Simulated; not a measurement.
# Hg4Cd4Br4Se4, a composed functional: a self-consistent calculation at fixed positions

Program: an electronic-structure code (development build), plane waves with its own PAW datasets. The cell is a known structure type with other elements put in, at an estimated volume. It was generated, and needn't be a real material.

## Input

Lengths are in Å, energies in eV and positions fractional. Keys for the starting density, mixing and convergence are left out.

```yaml
crystal:
  lattice:
    - [9.145531, 0.0, 0.0]
    - [4.572766, -9.327567, 0.0]
    - [0.0, 0.0, -4.682624]
  atoms:
    - { symbol: Hg, position: [0.7382, 0.0, 0.5] }
    - { symbol: Hg, position: [0.2618, 0.0, 0.5] }
    - { symbol: Hg, position: [0.8529, 0.2942, 0.5] }
    - { symbol: Hg, position: [0.1471, 0.7058, 0.5] }
    - { symbol: Cd, position: [0.5736, 0.2794, 0.0] }
    - { symbol: Cd, position: [0.4264, 0.7206, 0.0] }
    - { symbol: Cd, position: [0.853, 0.7206, 0.0] }
    - { symbol: Cd, position: [0.147, 0.2794, 0.0] }
    - { symbol: Br, position: [0.7525, 0.495, 0.0] }
    - { symbol: Br, position: [0.2475, 0.505, 0.0] }
    - { symbol: Br, position: [0.5, 0.0, 0.0] }
    - { symbol: Br, position: [0.0, 0.0, 0.0] }
    - { symbol: Se, position: [0.6078, 0.2586, 0.5] }
    - { symbol: Se, position: [0.3922, 0.7414, 0.5] }
    - { symbol: Se, position: [0.8664, 0.7414, 0.5] }
    - { symbol: Se, position: [0.1336, 0.2586, 0.5] }
kpoints:
  mp_grid: { grid: [3, 2, 4], shift: [0.0, 0.5, 0.5] }
magnetization:
  spin_polarized: false
scf:
  occupations: { method: methfessel_paxton, width: 0.0334 }
  lower_state_search: "off"
hamiltonian:
  pseudopotentials: { kind: paw }
  xc:
    exchange: { pbe: { weight: 1.0, kappa: 0.888, mu: 0.1755 } }
    correlation: lda
basis:
  ecutwfc: 420
```

## Result

- Free energy: -121581.5515 eV per cell, -7598.8470 eV per atom (its zero depends on the PAW datasets)
- Energy extrapolated to zero smearing: -121581.5511 eV per cell
- Valence electrons: 252
- k-points at the start of the run: 6
- Spin: not polarised

Electrons near each atom are the smooth valence density's integral over a sphere (radii in Å: Hg 1.40, Cd 1.40, Br 1.40, Se 1.40). The spheres may overlap, only waves up to 11 Å⁻¹ are summed, and the values aren't ionic charges.

| Atom | Electrons |
|---|---|
| Hg 1 | 18.73 |
| Hg 2 | 18.73 |
| Hg 3 | 18.72 |
| Hg 4 | 18.72 |
| Cd 5 | 19.00 |
| Cd 6 | 19.00 |
| Cd 7 | 19.00 |
| Cd 8 | 19.00 |
| Br 9 | 6.12 |
| Br 10 | 6.12 |
| Br 11 | 6.10 |
| Br 12 | 6.08 |
| Se 13 | 15.52 |
| Se 14 | 15.52 |
| Se 15 | 15.52 |
| Se 16 | 15.52 |

Long-wave Fourier components of the smooth valence density, as its integral over the cell times exp(-iG·r), in electrons:

| h k l | d, Å | Re | Im |
|---|---|---|---|
| 0 1 0 | 9.328 | 10.2 | 0.00 |
| 1 1 0 | 8.212 | 5.57 | 0.00 |
| 1 0 0 | 8.212 | 5.57 | 0.00 |
| 1 2 0 | 5.142 | -17.1 | 0.00 |
| 1 -1 0 | 5.142 | -17.1 | 0.00 |
| 0 0 1 | 4.683 | -32.0 | 0.00 |
| 0 2 0 | 4.664 | -90.9 | 0.00 |
| 2 1 0 | 4.573 | -92.0 | 0.00 |
| 0 1 1 | 4.185 | -31.2 | 0.00 |
| 0 1 -1 | 4.185 | -31.2 | 0.00 |
| 2 2 0 | 4.106 | -25.4 | 0.00 |
| 2 0 0 | 4.106 | -25.4 | 0.00 |
| 1 0 1 | 4.068 | -22.3 | 0.00 |
| 1 0 -1 | 4.068 | -22.3 | 0.00 |

This state isn't known to be the ground state.
